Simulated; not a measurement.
# SeO2La2, r2SCAN: a self-consistent calculation at fixed positions

Program: an electronic-structure code (development build), plane waves with its own PAW datasets. The cell is a known structure type with other elements put in, then strained and with its atoms displaced. It was generated, and needn't be a real material.

## Input

Lengths are in Å, energies in eV and positions fractional. Keys for the starting density, mixing and convergence are left out.

```yaml
crystal:
  lattice:
    - [2.03455, 3.453937, -0.006707]
    - [-2.028427, 3.450401, 0.034557]
    - [-0.073478, 0.028632, 7.191803]
  atoms:
    - { symbol: Se, position: [0.980951, 0.069847, 0.008141] }
    - { symbol: O, position: [0.39199, 0.301974, 0.609807] }
    - { symbol: O, position: [0.682781, 0.637129, 0.397643] }
    - { symbol: La, position: [0.334692, 0.348315, 0.304994] }
    - { symbol: La, position: [0.587452, 0.748574, 0.730452] }
kpoints:
  mp_grid: { grid: [5, 5, 3], shift: [0.0, 0.0, 0.0] }
magnetization:
  spin_polarized: false
scf:
  occupations: { method: fermi_dirac, width: 0.0278 }
  lower_state_search: "off"
hamiltonian:
  pseudopotentials: { kind: paw }
  xc: r2scan
basis:
  ecutwfc: 500
```

## Result

- Free energy: -19155.5093 eV per cell, -3831.1019 eV per atom (its zero depends on the PAW datasets)
- Energy extrapolated to zero smearing: -19155.5093 eV per cell
- Valence electrons: 50
- k-points at the start of the run: 38
- Spin: not polarised

Electrons near each atom are the smooth valence density's integral over a sphere (radii in Å: Se 1.40, O 0.95, La 1.40). The spheres may overlap, only waves up to 11 Å⁻¹ are summed, and the values aren't ionic charges.

| Atom | Electrons |
|---|---|
| Se 1 | 15.22 |
| O 2 | 5.80 |
| O 3 | 5.72 |
| La 4 | 8.33 |
| La 5 | 8.34 |

Long-wave Fourier components of the smooth valence density, as the integral over the cell of the density times exp(-iG·r), in electrons:

| h k l | d, Å | Re | Im |
|---|---|---|---|
| 0 0 1 | 7.191 | 1.72 | -0.12 |
| 0 0 2 | 3.595 | 5.42 | 0.75 |
| 1 0 0 | 3.504 | -1.02 | 1.18 |
| 0 1 0 | 3.498 | 2.96 | -5.15 |
| 1 1 0 | 3.452 | 2.82 | -3.34 |
| 0 1 1 | 3.173 | 11.9 | -0.80 |
| 1 0 -1 | 3.167 | 18.3 | 4.55 |
| 1 0 1 | 3.133 | 15.6 | -2.22 |
| 1 1 1 | 3.122 | 16.3 | -5.31 |
| 0 1 -1 | 3.119 | 17.5 | -6.21 |
| 1 1 -1 | 3.102 | 12.6 | -3.49 |
| 0 1 2 | 2.535 | 4.14 | -8.14 |
| 1 0 -2 | 2.526 | 15.9 | 1.92 |
| 1 1 2 | 2.500 | 15.2 | -4.47 |

This state isn't known to be the ground state.
